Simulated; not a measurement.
# H2Al2Sr, ωPBEh: a self-consistent calculation at fixed positions

Program: an electronic-structure code (development build), plane waves with its own PAW datasets. The cell matches entry 1521079 of the Crystallography Open Database, at 0.977 times its volume per atom.

## Input

Lengths are in Å, energies in eV and positions fractional. Keys for the starting density, mixing and convergence are left out.

```yaml
crystal:
  lattice:
    - [2.245281, 3.888936, 0.0]
    - [-2.245281, 3.888936, 0.0]
    - [0.0, 0.0, 4.685156]
  atoms:
    - { symbol: H, position: [0.3333, 0.3334, 0.0976] }
    - { symbol: H, position: [0.6667, 0.6666, 0.9024] }
    - { symbol: Al, position: [0.3333, 0.3334, 0.4589] }
    - { symbol: Al, position: [0.6667, 0.6666, 0.5411] }
    - { symbol: Sr, position: [0.0, 0.0, 0.0] }
kpoints:
  mp_grid: { grid: [3, 3, 3], shift: [0, 0, 0] }
magnetization:
  spin_polarized: false
scf:
  occupations: { method: fermi_dirac }
hamiltonian:
  pseudopotentials: { kind: paw }
  xc: wpbeh
basis:
  ecutwfc: 420
```

## Result

The hybrid ran on the mesh above. Its free energy and density were then corrected to a 5×5×4 mesh, by adding the change that a PBE run showed between the two meshes.

- Free energy: -4656.1612 eV per cell, -931.2322 eV per atom (its zero depends on the PAW datasets)
- Valence electrons: 18
- k-points at the start of the run: 10
- Spin: not polarised

Electrons near each atom are the smooth valence density's integral over a sphere (radii in Å: H 0.66, Al 1.40, Sr 1.40). The spheres may overlap, only waves up to 11 Å⁻¹ are summed, and the values aren't ionic charges.

| Atom | Electrons |
|---|---|
| H 1 | 0.68 |
| H 2 | 0.68 |
| Al 3 | 2.25 |
| Al 4 | 2.25 |
| Sr 5 | 8.00 |

Long-wave Fourier components of the smooth valence density, as its integral over the cell times exp(-iG·r), in electrons:

| h k l | d, Å | Re | Im |
|---|---|---|---|
| 0 0 1 | 4.685 | 5.14 | 0.00 |
| 0 1 0 | 3.889 | 3.96 | 0.00 |
| 1 1 0 | 3.889 | 3.96 | 0.00 |
| 1 0 0 | 3.889 | 3.96 | 0.00 |
| 0 1 1 | 2.992 | 3.47 | 0.00 |
| 0 1 -1 | 2.992 | 5.47 | 0.00 |
| 1 1 1 | 2.992 | 5.47 | 0.00 |
| 1 1 -1 | 2.992 | 3.47 | 0.00 |
| 1 0 1 | 2.992 | 3.47 | 0.00 |
| 1 0 -1 | 2.992 | 5.47 | 0.00 |
| 0 0 2 | 2.343 | 3.90 | 0.00 |
| 1 2 0 | 2.245 | 3.92 | 0.00 |
| 1 -1 0 | 2.245 | 3.92 | 0.00 |
| 2 1 0 | 2.245 | 3.92 | 0.00 |

This state isn't known to be the ground state.
